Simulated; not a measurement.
# Ag2Gd2, PBEsol: a self-consistent calculation at fixed positions

Program: an electronic-structure code (development build), plane waves with its own PAW datasets. The cell is strained, with displaced atoms. It was generated, and needn't be a real material.

## Input

Lengths are in Å, energies in eV and positions fractional. Keys for the starting density, mixing and convergence are left out.

```yaml
crystal:
  lattice:
    - [7.199984, 0.000589, 0.004862]
    - [0.000295, 3.568673, 0.017907]
    - [0.002431, 0.017907, 3.575464]
  atoms:
    - { symbol: Ag, position: [0.00816, 0.009071, 0.982263] }
    - { symbol: Ag, position: [0.499038, 0.994614, 0.987077] }
    - { symbol: Gd, position: [0.243747, 0.505772, 0.497854] }
    - { symbol: Gd, position: [0.743099, 0.498646, 0.505606] }
kpoints:
  mp_grid: { grid: [3, 5, 5], shift: [0.0, 0.0, 0.0] }
magnetization:
  spin_polarized: false
scf:
  occupations: { method: fermi_dirac }
  lower_state_search: "off"
hamiltonian:
  pseudopotentials: { kind: paw }
  xc: pbesol
basis:
  ecutwfc: 420
```

## Result

- Free energy: -33487.8328 eV per cell, -8371.9582 eV per atom (its zero depends on the PAW datasets)
- Energy extrapolated to zero smearing: -33486.9831 eV per cell
- Valence electrons: 74
- k-points at the start of the run: 38
- Spin: not polarised

Electrons near each atom are the smooth valence density's integral over a sphere (radii in Å: Ag 1.40, Gd 1.40). The spheres may overlap, only waves up to 11 Å⁻¹ are summed, and the values aren't ionic charges.

| Atom | Electrons |
|---|---|
| Ag 1 | 18.16 |
| Ag 2 | 18.16 |
| Gd 3 | 15.90 |
| Gd 4 | 15.88 |

Long-wave Fourier components of the smooth valence density, as its integral over the cell times exp(-iG·r), in electrons:

| h k l | d, Å | Re | Im |
|---|---|---|---|
| 1 0 0 | 7.200 | -0.09 | -1.01 |
| 2 0 0 | 3.600 | 4.26 | -3.29 |
| 0 0 1 | 3.575 | 4.11 | 2.99 |
| 0 1 0 | 3.568 | 4.22 | 0.01 |
| 1 0 1 | 3.204 | -0.47 | -0.37 |
| 1 0 -1 | 3.200 | 0.45 | -1.12 |
| 1 1 0 | 3.198 | 0.47 | -1.94 |
| 1 -1 0 | 3.197 | -0.44 | 0.42 |
| 2 0 1 | 2.538 | 39.8 | 2.40 |
| 0 1 1 | 2.538 | 39.7 | 1.41 |
| 2 0 -1 | 2.535 | 39.4 | -1.40 |
| 2 1 0 | 2.535 | 39.6 | 0.00 |
| 2 -1 0 | 2.534 | 39.7 | 0.99 |
| 0 1 -1 | 2.513 | 39.2 | -2.38 |

This state isn't known to be the ground state.
